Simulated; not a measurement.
# Fe2Br4, PBE: a self-consistent calculation at fixed positions

Program: an electronic-structure code (development build), plane waves with its own PAW datasets. The cell is a known structure type with other elements put in, at an estimated volume. It was generated, and needn't be a real material.

## Input

Lengths are in Å, energies in eV and positions fractional. Keys for the starting density, mixing and convergence are left out.

```yaml
crystal:
  lattice:
    - [1.86280479, 3.22647788, 0.0]
    - [5.58841436, -3.22647788, 0.0]
    - [-1.86280479, 1.07549296, 6.11742016]
  atoms:
    - { symbol: Fe, position: [0.0, 0.0, 0.0] }
    - { symbol: Fe, position: [0.5, 0.5, 0.0] }
    - { symbol: Br, position: [0.0, 0.255, 0.765] }
    - { symbol: Br, position: [0.5, 0.755, 0.765] }
    - { symbol: Br, position: [0.0, 0.745, 0.235] }
    - { symbol: Br, position: [0.5, 0.245, 0.235] }
kpoints:
  mp_grid: { grid: [5, 3, 3], shift: [0.5, 0.5, 0.0] }
magnetization:
  spin_polarized: false
scf:
  occupations: { method: cold, width: 0.0216 }
hamiltonian:
  pseudopotentials: { kind: paw }
  xc: pbe
basis:
  ecutwfc: 420
```

## Result

- Free energy: -20094.1384 eV per cell, -3349.0231 eV per atom (its zero depends on the PAW datasets)
- Energy extrapolated to zero smearing: -20094.1384 eV per cell
- Valence electrons: 60
- k-points at the start of the run: 15
- Spin: not polarised

Electrons near each atom are the smooth valence density's integral over a sphere (radii in Å: Fe 1.40, Br 1.40). The spheres may overlap, only waves up to 11 Å⁻¹ are summed, and the values aren't ionic charges.

| Atom | Electrons |
|---|---|
| Fe 1 | 15.36 |
| Fe 2 | 15.36 |
| Br 3 | 6.05 |
| Br 4 | 6.05 |
| Br 5 | 6.05 |
| Br 6 | 6.05 |

Long-wave Fourier components of the smooth valence density, as the integral over the cell of the density times exp(-iG·r), in electrons:

| h k l | d, Å | Re | Im |
|---|---|---|---|
| 0 0 1 | 6.117 | 31.2 | 0.00 |
| 1 -1 0 | 3.178 | 23.2 | 0.00 |
| 1 1 0 | 3.178 | 23.2 | 0.00 |
| 0 2 -1 | 3.178 | 23.2 | 0.00 |
| 0 0 2 | 3.059 | 11.7 | 0.00 |
| 1 1 -1 | 3.044 | 11.4 | 0.00 |
| 1 -1 1 | 3.044 | 11.4 | 0.00 |
| 0 2 0 | 3.044 | 11.4 | 0.00 |
| 1 -1 -1 | 2.639 | 29.5 | 0.00 |
| 1 1 1 | 2.639 | 29.5 | 0.00 |
| 0 2 -2 | 2.639 | 29.5 | 0.00 |
| 1 -1 2 | 2.423 | 18.8 | 0.00 |
| 1 1 -2 | 2.423 | 18.8 | 0.00 |
| 0 2 1 | 2.423 | 18.8 | 0.00 |

This state isn't known to be the ground state. Spin polarisation was switched off, and a magnetic state may lie much lower.
